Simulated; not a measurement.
# Nb4S8, r2SCAN: a self-consistent calculation at fixed positions

Program: an electronic-structure code (development build), plane waves with its own PAW datasets. The cell is a known structure type with other elements put in, at an estimated volume. It was generated, and needn't be a real material.

## Input

Lengths are in Å, energies in eV and positions fractional. Keys for the starting density, mixing and convergence are left out.

```yaml
crystal:
  lattice:
    - [6.81820344, 0.0, 0.0]
    - [0.0, 4.00910727, 0.0]
    - [0.0, 0.0, 8.08295421]
  atoms:
    - { symbol: Nb, position: [0.24745, 0.25, 0.11982] }
    - { symbol: Nb, position: [0.25255, 0.75, 0.61982] }
    - { symbol: Nb, position: [0.74745, 0.25, 0.38018] }
    - { symbol: Nb, position: [0.75255, 0.75, 0.88018] }
    - { symbol: S, position: [0.8597, 0.25, 0.0698] }
    - { symbol: S, position: [0.6403, 0.75, 0.5698] }
    - { symbol: S, position: [0.3597, 0.25, 0.4302] }
    - { symbol: S, position: [0.1403, 0.75, 0.9302] }
    - { symbol: S, position: [0.9703, 0.25, 0.6662] }
    - { symbol: S, position: [0.5297, 0.75, 0.1662] }
    - { symbol: S, position: [0.4703, 0.25, 0.8338] }
    - { symbol: S, position: [0.0297, 0.75, 0.3338] }
kpoints:
  mp_grid: { grid: [3, 5, 3], shift: [0.0, 0.5, 0.5] }
magnetization:
  spin_polarized: false
scf:
  occupations: { method: gaussian, width: 0.0167 }
  lower_state_search: "off"
hamiltonian:
  pseudopotentials: { kind: paw }
  xc: r2scan
basis:
  ecutwfc: 500
```

## Result

- Free energy: -25509.1481 eV per cell, -2125.7623 eV per atom (its zero depends on the PAW datasets)
- Energy extrapolated to zero smearing: -25509.1475 eV per cell
- Valence electrons: 100
- k-points at the start of the run: 12
- Spin: not polarised

Electrons near each atom are the smooth valence density's integral over a sphere (radii in Å: Nb 1.40, S 1.32). The spheres may overlap, only waves up to 11 Å⁻¹ are summed, and the values aren't ionic charges.

| Atom | Electrons |
|---|---|
| Nb 1 | 10.99 |
| Nb 2 | 10.99 |
| Nb 3 | 10.99 |
| Nb 4 | 10.99 |
| S 5 | 5.41 |
| S 6 | 5.41 |
| S 7 | 5.41 |
| S 8 | 5.41 |
| S 9 | 5.26 |
| S 10 | 5.26 |
| S 11 | 5.26 |
| S 12 | 5.26 |

Long-wave Fourier components of the smooth valence density, as the integral over the cell of the density times exp(-iG·r), in electrons:

| h k l | d, Å | Re | Im |
|---|---|---|---|
| 1 0 1 | 5.212 | 1.94 | 0.00 |
| 1 0 -1 | 5.212 | 1.94 | 0.00 |
| 0 0 2 | 4.042 | 4.67 | 0.00 |
| 0 1 1 | 3.592 | -15.7 | 0.00 |
| 0 1 -1 | 3.592 | 15.7 | 0.00 |
| 1 0 2 | 3.477 | -20.9 | 0.00 |
| 1 0 -2 | 3.477 | 20.9 | 0.00 |
| 2 0 0 | 3.409 | -20.9 | 0.00 |
| 1 1 1 | 3.178 | -13.7 | 0.00 |
| 1 1 -1 | 3.178 | -13.7 | 0.00 |
| 1 -1 1 | 3.178 | 13.7 | 0.00 |
| 1 -1 -1 | 3.178 | 13.7 | 0.00 |
| 2 0 1 | 3.141 | 0.56 | 0.00 |
| 2 0 -1 | 3.141 | -0.56 | 0.00 |

This state isn't known to be the ground state.
